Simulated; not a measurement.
# CsP3Zn4, RPBE: a self-consistent calculation at fixed positions

Program: an electronic-structure code (development build), plane waves with its own PAW datasets. The cell is a slab in vacuum. It was generated, and needn't be a real material.

## Input

Lengths are in Å, energies in eV and positions fractional. Keys for the starting density, mixing and convergence are left out.

```yaml
crystal:
  lattice:
    - [3.999198, 0.0, 0.0]
    - [0.100954, -4.044094, 0.0]
    - [0.0, 0.0, 24.85339523]
  atoms:
    - { symbol: Cs, position: [0.969091, 0.038594, 0.34200559] }
    - { symbol: P, position: [0.422714, 0.511553, 0.65799441] }
    - { symbol: P, position: [0.4438, 0.518852, 0.4375248] }
    - { symbol: P, position: [0.952439, 0.02003, 0.55292069] }
    - { symbol: Zn, position: [0.436581, 0.00148, 0.61441943] }
    - { symbol: Zn, position: [0.908643, 0.542669, 0.61892538] }
    - { symbol: Zn, position: [0.438468, 0.986669, 0.48391621] }
    - { symbol: Zn, position: [0.927668, 0.497738, 0.48548904] }
kpoints:
  mp_grid: { grid: [5, 5, 1], shift: [0.5, 0.0, 0.0] }
magnetization:
  spin_polarized: false
scf:
  occupations: { method: methfessel_paxton, width: 0.1548 }
  lower_state_search: "off"
hamiltonian:
  pseudopotentials: { kind: paw }
  xc: rpbe
efield:
  axis: 3
  dipole_correction: true
basis:
  ecutwfc: 420
```

## Result

- Free energy: -21255.4312 eV per cell, -2656.9289 eV per atom (its zero depends on the PAW datasets)
- Energy extrapolated to zero smearing: -21255.4279 eV per cell
- Valence electrons: 72
- k-points at the start of the run: 13
- Spin: not polarised

Electrons near each atom are the smooth valence density's integral over a sphere (radii in Å: Cs 1.40, P 1.39, Zn 1.40). The spheres may overlap, only waves up to 11 Å⁻¹ are summed, and the values aren't ionic charges.

| Atom | Electrons |
|---|---|
| Cs 1 | 6.69 |
| P 2 | 4.78 |
| P 3 | 4.77 |
| P 4 | 4.63 |
| Zn 5 | 11.54 |
| Zn 6 | 11.57 |
| Zn 7 | 11.40 |
| Zn 8 | 11.41 |

Long-wave Fourier components of the smooth valence density, as its integral over the cell times exp(-iG·r), in electrons:

| h k l | d, Å | Re | Im |
|---|---|---|---|
| 0 0 1 | 24.853 | -58.2 | 10.2 |
| 0 0 2 | 12.427 | 27.2 | -15.0 |
| 0 0 3 | 8.284 | -0.78 | 10.8 |
| 0 0 4 | 6.213 | -7.35 | 1.92 |
| 0 0 5 | 4.971 | -0.92 | -17.3 |
| 0 0 6 | 4.142 | 14.2 | 27.7 |
| 0 1 0 | 4.044 | 1.77 | 2.22 |
| 1 0 0 | 3.998 | 0.83 | 1.42 |
| 0 1 1 | 3.992 | -3.65 | -6.16 |
| 0 1 -1 | 3.992 | 1.26 | 2.25 |
| 1 0 1 | 3.947 | 0.08 | -5.40 |
| 1 0 -1 | 3.947 | -0.20 | 3.00 |
| 0 1 2 | 3.846 | 3.01 | 3.85 |
| 0 1 -2 | 3.846 | -2.95 | -1.57 |

This state isn't known to be the ground state.
